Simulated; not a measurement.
# Sc6RhTe2, r2SCAN with spin-orbit coupling: a self-consistent calculation at fixed positions

Program: an electronic-structure code (development build), plane waves with its own PAW datasets. The cell matches entry 4344167 of the Crystallography Open Database, at 0.977 times its volume per atom.

## Input

Lengths are in Å, energies in eV and positions fractional. Keys for the starting density, mixing and convergence are left out.

```yaml
crystal:
  lattice:
    - [3.82929, 6.632521, 0.0]
    - [-3.82929, 6.632521, 0.0]
    - [0.0, 0.0, 3.808353]
  atoms:
    - { symbol: Sc, position: [0.242, 0.758, 0.0] }
    - { symbol: Sc, position: [0.758, 0.0, 0.0] }
    - { symbol: Sc, position: [0.0, 0.242, 0.0] }
    - { symbol: Sc, position: [0.6068, 0.3932, 0.5] }
    - { symbol: Sc, position: [0.3932, 0.0, 0.5] }
    - { symbol: Sc, position: [0.0, 0.6068, 0.5] }
    - { symbol: Rh, position: [0.0, 0.0, 0.5] }
    - { symbol: Te, position: [0.3333, 0.3334, 0.0] }
    - { symbol: Te, position: [0.6667, 0.6666, 0.0] }
kpoints:
  mp_grid: { grid: [3, 3, 5], shift: [0.0, 0.0, 0.0] }
magnetization:
  noncollinear: true
  spin_orbit: true
scf:
  occupations: { method: fermi_dirac }
hamiltonian:
  pseudopotentials: { kind: paw_fr }
  xc: r2scan
basis:
  ecutwfc: 500
```

## Result

- Free energy: -33222.7095 eV per cell, -3691.4122 eV per atom (its zero depends on the PAW datasets)
- Energy extrapolated to zero smearing: -33222.5464 eV per cell
- Valence electrons: 115
- k-points at the start of the run: 12
- Spin: spinor wavefunctions, with every site's spin moment under 0.01 μB

Electrons near each atom are the smooth valence density's integral over a sphere (radii in Å: Sc 1.40, Rh 1.40, Te 1.40). The spheres may overlap, only waves up to 11 Å⁻¹ are summed, and the values aren't ionic charges.

| Atom | Electrons |
|---|---|
| Sc 1 | 9.63 |
| Sc 2 | 9.62 |
| Sc 3 | 9.63 |
| Sc 4 | 9.49 |
| Sc 5 | 9.49 |
| Sc 6 | 9.49 |
| Rh 7 | 16.46 |
| Te 8 | 14.33 |
| Te 9 | 14.33 |

Long-wave Fourier components of the smooth valence density, as its integral over the cell times exp(-iG·r), in electrons:

| h k l | d, Å | Re | Im |
|---|---|---|---|
| 0 1 0 | 6.633 | 6.54 | 0.00 |
| 1 0 0 | 6.633 | 6.56 | 0.00 |
| 1 1 0 | 6.633 | 6.56 | 0.00 |
| 1 2 0 | 3.829 | 18.3 | -2.42 |
| 1 -1 0 | 3.829 | 18.3 | -2.42 |
| 2 1 0 | 3.829 | 18.3 | 2.42 |
| 0 0 1 | 3.808 | 9.61 | 0.00 |
| 0 2 0 | 3.316 | 4.43 | 0.00 |
| 2 0 0 | 3.316 | 4.41 | 0.00 |
| 2 2 0 | 3.316 | 4.41 | 0.00 |
| 0 1 1 | 3.303 | -10.4 | 0.00 |
| 0 1 -1 | 3.303 | -10.4 | 0.00 |
| 1 0 1 | 3.303 | -10.4 | 0.00 |
| 1 0 -1 | 3.303 | -10.4 | 0.00 |

This state isn't known to be the ground state.
